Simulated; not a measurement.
# O2NdRb, HSE06: a self-consistent calculation at fixed positions

Program: an electronic-structure code (development build), plane waves with its own PAW datasets. The cell is a known structure type with other elements put in, at an estimated volume. It was generated, and needn't be a real material.

## Input

Lengths are in Å, energies in eV and positions fractional. Keys for the starting density, mixing and convergence are left out.

```yaml
crystal:
  lattice:
    - [1.745792, 3.023792, 0.0]
    - [-1.745792, 3.023792, 0.0]
    - [0.0, -2.015862, 6.563639]
  atoms:
    - { symbol: O, position: [0.223, 0.223, 0.669] }
    - { symbol: O, position: [0.777, 0.777, 0.331] }
    - { symbol: Nd, position: [0.5, 0.5, 0.5], spin: 3.0 }
    - { symbol: Rb, position: [0.0, 0.0, 0.0] }
kpoints:
  mp_grid: { grid: [4, 4, 2], shift: [0, 0, 0] }
magnetization:
  spin_polarized: true
scf:
  occupations: { method: gaussian, width: 0.0709 }
hamiltonian:
  pseudopotentials: { kind: paw }
  xc: hse06
basis:
  ecutwfc: 420
```

## Result

The hybrid ran on the mesh above. Its free energy and density were then corrected to a 6×6×3 mesh, by adding the change that a PBE run showed between the two meshes.

- Free energy: -11743.4154 eV per cell, -2935.8538 eV per atom (its zero depends on the PAW datasets)
- Valence electrons: 35
- Spin: collinear
- Total spin moment of the cell: about 3.0 μB

Electrons near each atom are the smooth valence density's integral over a sphere (radii in Å: O 0.95, Nd 1.40, Rb 1.40). The spheres may overlap, only waves up to 11 Å⁻¹ are summed, and the values aren't ionic charges. The spin moments are the program's own, from other spheres that don't overlap.

| Atom | Electrons | Spin moment, μB |
|---|---|---|
| O 1 | 5.74 | -0.02 |
| O 2 | 5.74 | -0.02 |
| Nd 3 | 11.76 | 2.88 |
| Rb 4 | 7.52 | 0.00 |

Long-wave Fourier components of the smooth valence density, as its integral over the cell times exp(-iG·r), in electrons:

| h k l | d, Å | Re | Im |
|---|---|---|---|
| 0 0 1 | 6.564 | -9.95 | 0.00 |
| 0 0 2 | 3.282 | 6.74 | 0.00 |
| 0 1 0 | 2.989 | -0.81 | 0.00 |
| 1 0 0 | 2.989 | -0.81 | 0.00 |
| 1 1 -1 | 2.989 | -0.81 | 0.00 |
| 0 1 -1 | 2.890 | 1.74 | 0.00 |
| 1 0 -1 | 2.890 | 1.74 | 0.00 |
| 1 1 0 | 2.890 | 1.74 | 0.00 |
| 1 1 -2 | 2.576 | 15.1 | 0.00 |
| 0 1 1 | 2.576 | 15.1 | 0.00 |
| 1 0 1 | 2.576 | 15.1 | 0.00 |
| 1 1 1 | 2.398 | 3.86 | 0.00 |
| 0 1 -2 | 2.398 | 3.86 | 0.00 |
| 1 0 -2 | 2.398 | 3.86 | 0.00 |

This state isn't known to be the ground state. A hybrid can settle in a wrong state on a partly filled d or f shell, so these values are doubtful.
